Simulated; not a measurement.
# CaAl2Ge2, LDA with spin-orbit coupling: a self-consistent calculation at fixed positions

Program: an electronic-structure code (development build), plane waves with its own PAW datasets. The cell is strained, with displaced atoms. It was generated, and needn't be a real material.

## Input

Lengths are in Å, energies in eV and positions fractional. Keys for the starting density, mixing and convergence are left out.

```yaml
crystal:
  lattice:
    - [4.152729, 0.001831, -0.087063]
    - [-2.074779, 3.624831, 0.072805]
    - [-0.149626, 0.058093, 7.106282]
  atoms:
    - { symbol: Ca, position: [0.012142, 0.016634, 0.975863] }
    - { symbol: Al, position: [0.344449, 0.747626, 0.63463] }
    - { symbol: Al, position: [0.62111, 0.26301, 0.364954] }
    - { symbol: Ge, position: [0.262813, 0.596411, 0.274491] }
    - { symbol: Ge, position: [0.625669, 0.29001, 0.753197] }
kpoints:
  mp_grid: { grid: [5, 5, 3], shift: [0.0, 0.0, 0.5] }
magnetization:
  noncollinear: true
  spin_orbit: true
scf:
  occupations: { method: fermi_dirac, width: 0.0853 }
hamiltonian:
  pseudopotentials: { kind: paw_fr }
  xc: lda
basis:
  ecutwfc: 420
```

## Result

- Free energy: -11231.0807 eV per cell, -2246.2161 eV per atom (its zero depends on the PAW datasets)
- Energy extrapolated to zero smearing: -11231.0666 eV per cell
- Valence electrons: 44
- k-points at the start of the run: 38
- Spin: spinor wavefunctions, with every site's spin moment under 0.01 μB

Electrons near each atom are the smooth valence density's integral over a sphere (radii in Å: Ca 1.40, Al 1.40, Ge 1.40). The spheres may overlap, only waves up to 11 Å⁻¹ are summed, and the values aren't ionic charges.

| Atom | Electrons |
|---|---|
| Ca 1 | 8.54 |
| Al 2 | 2.28 |
| Al 3 | 2.18 |
| Ge 4 | 13.22 |
| Ge 5 | 13.32 |

Long-wave Fourier components of the smooth valence density, as its integral over the cell times exp(-iG·r), in electrons:

| h k l | d, Å | Re | Im |
|---|---|---|---|
| 0 0 1 | 7.101 | 3.94 | 1.48 |
| 0 1 0 | 3.625 | -5.14 | -5.01 |
| 1 0 0 | 3.604 | -3.20 | -3.73 |
| 1 -1 0 | 3.600 | -5.82 | 0.06 |
| 0 0 2 | 3.550 | -15.0 | 5.61 |
| 1 -1 -1 | 3.270 | -9.56 | -1.92 |
| 1 0 -1 | 3.251 | 22.9 | 6.71 |
| 0 1 1 | 3.250 | 21.9 | 5.04 |
| 0 1 -1 | 3.208 | -7.61 | -8.36 |
| 1 0 1 | 3.178 | -10.0 | -4.05 |
| 1 -1 1 | 3.155 | 23.5 | -0.65 |
| 1 -1 -2 | 2.586 | 15.3 | 0.47 |
| 1 0 -2 | 2.566 | 9.27 | 0.79 |
| 0 1 2 | 2.558 | 12.9 | 2.38 |

This state isn't known to be the ground state.
